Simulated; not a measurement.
# Cu3Zr6Sb9, a composed functional: a self-consistent calculation at fixed positions

Program: an electronic-structure code (development build), plane waves with its own PAW datasets. The cell is a slab in vacuum. It was generated, and needn't be a real material.

## Input

Lengths are in Å, energies in eV and positions fractional. Keys for the starting density, mixing and convergence are left out.

```yaml
crystal:
  lattice:
    - [9.884642, 0.0, 0.0]
    - [0.195887, 3.896677, 0.0]
    - [0.0, 0.0, 18.677257]
  atoms:
    - { symbol: Cu, position: [0.929931, 0.126096, 0.096335] }
    - { symbol: Cu, position: [0.718011, 0.999866, 0.270027] }
    - { symbol: Cu, position: [0.56107, 0.935609, 0.456354] }
    - { symbol: Zr, position: [0.623151, 0.020885, 0.113607] }
    - { symbol: Zr, position: [0.460558, 0.8913, 0.312858] }
    - { symbol: Zr, position: [0.265264, 0.94359, 0.483445] }
    - { symbol: Zr, position: [0.136006, 0.4964, 0.141228] }
    - { symbol: Zr, position: [0.967858, 0.471135, 0.318985] }
    - { symbol: Zr, position: [0.790099, 0.427427, 0.517355] }
    - { symbol: Sb, position: [0.789492, 0.426712, 0.180092] }
    - { symbol: Sb, position: [0.671726, 0.46511, 0.369428] }
    - { symbol: Sb, position: [0.437437, 0.466894, 0.546043] }
    - { symbol: Sb, position: [0.300856, 0.964335, 0.077756] }
    - { symbol: Sb, position: [0.143605, 0.998754, 0.229864] }
    - { symbol: Sb, position: [0.952488, 0.904921, 0.425198] }
    - { symbol: Sb, position: [0.611978, 0.511443, 0.014234] }
    - { symbol: Sb, position: [0.415198, 0.527163, 0.195279] }
    - { symbol: Sb, position: [0.282138, 0.38314, 0.38826] }
kpoints:
  mp_grid: { grid: [2, 5, 1], shift: [0.0, 0.5, 0.0] }
magnetization:
  spin_polarized: false
scf:
  occupations: { method: fermi_dirac }
  lower_state_search: "off"
hamiltonian:
  pseudopotentials: { kind: paw }
  xc: { exchange: r2scan, correlation: pbe }
basis:
  ecutwfc: 500
```

## Result

- Free energy: -103543.6709 eV per cell, -5752.4262 eV per atom (its zero depends on the PAW datasets)
- Energy extrapolated to zero smearing: -103543.4590 eV per cell
- Valence electrons: 264
- k-points at the start of the run: 6
- Spin: not polarised

Electrons near each atom are the smooth valence density's integral over a sphere (radii in Å: Cu 1.40, Zr 1.40, Sb 1.40). The spheres may overlap, only waves up to 11 Å⁻¹ are summed, and the values aren't ionic charges.

| Atom | Electrons |
|---|---|
| Cu 1 | 18.43 |
| Cu 2 | 18.62 |
| Cu 3 | 18.45 |
| Zr 4 | 10.16 |
| Zr 5 | 10.03 |
| Zr 6 | 10.16 |
| Zr 7 | 10.34 |
| Zr 8 | 9.96 |
| Zr 9 | 9.73 |
| Sb 10 | 13.37 |
| Sb 11 | 13.26 |
| Sb 12 | 13.14 |
| Sb 13 | 13.14 |
| Sb 14 | 13.45 |
| Sb 15 | 13.29 |
| Sb 16 | 13.17 |
| Sb 17 | 13.25 |
| Sb 18 | 13.42 |

Long-wave Fourier components of the smooth valence density, as its integral over the cell times exp(-iG·r), in electrons:

| h k l | d, Å | Re | Im |
|---|---|---|---|
| 0 0 1 | 18.677 | -29.2 | -146 |
| 1 0 0 | 9.872 | -27.4 | 19.9 |
| 0 0 2 | 9.339 | 20.0 | -14.3 |
| 1 0 1 | 8.728 | 31.2 | -0.34 |
| 1 0 -1 | 8.728 | 5.33 | 3.14 |
| 1 0 2 | 6.784 | -29.4 | -10.3 |
| 1 0 -2 | 6.784 | -14.2 | 5.77 |
| 0 0 3 | 6.226 | -32.5 | -36.9 |
| 1 0 3 | 5.266 | -6.98 | 1.54 |
| 1 0 -3 | 5.266 | 0.15 | 20.9 |
| 2 0 0 | 4.936 | -8.39 | 0.28 |
| 2 0 1 | 4.772 | -11.3 | 3.46 |
| 2 0 -1 | 4.772 | 0.71 | -23.6 |
| 0 0 4 | 4.669 | 3.21 | -3.58 |

This state isn't known to be the ground state.
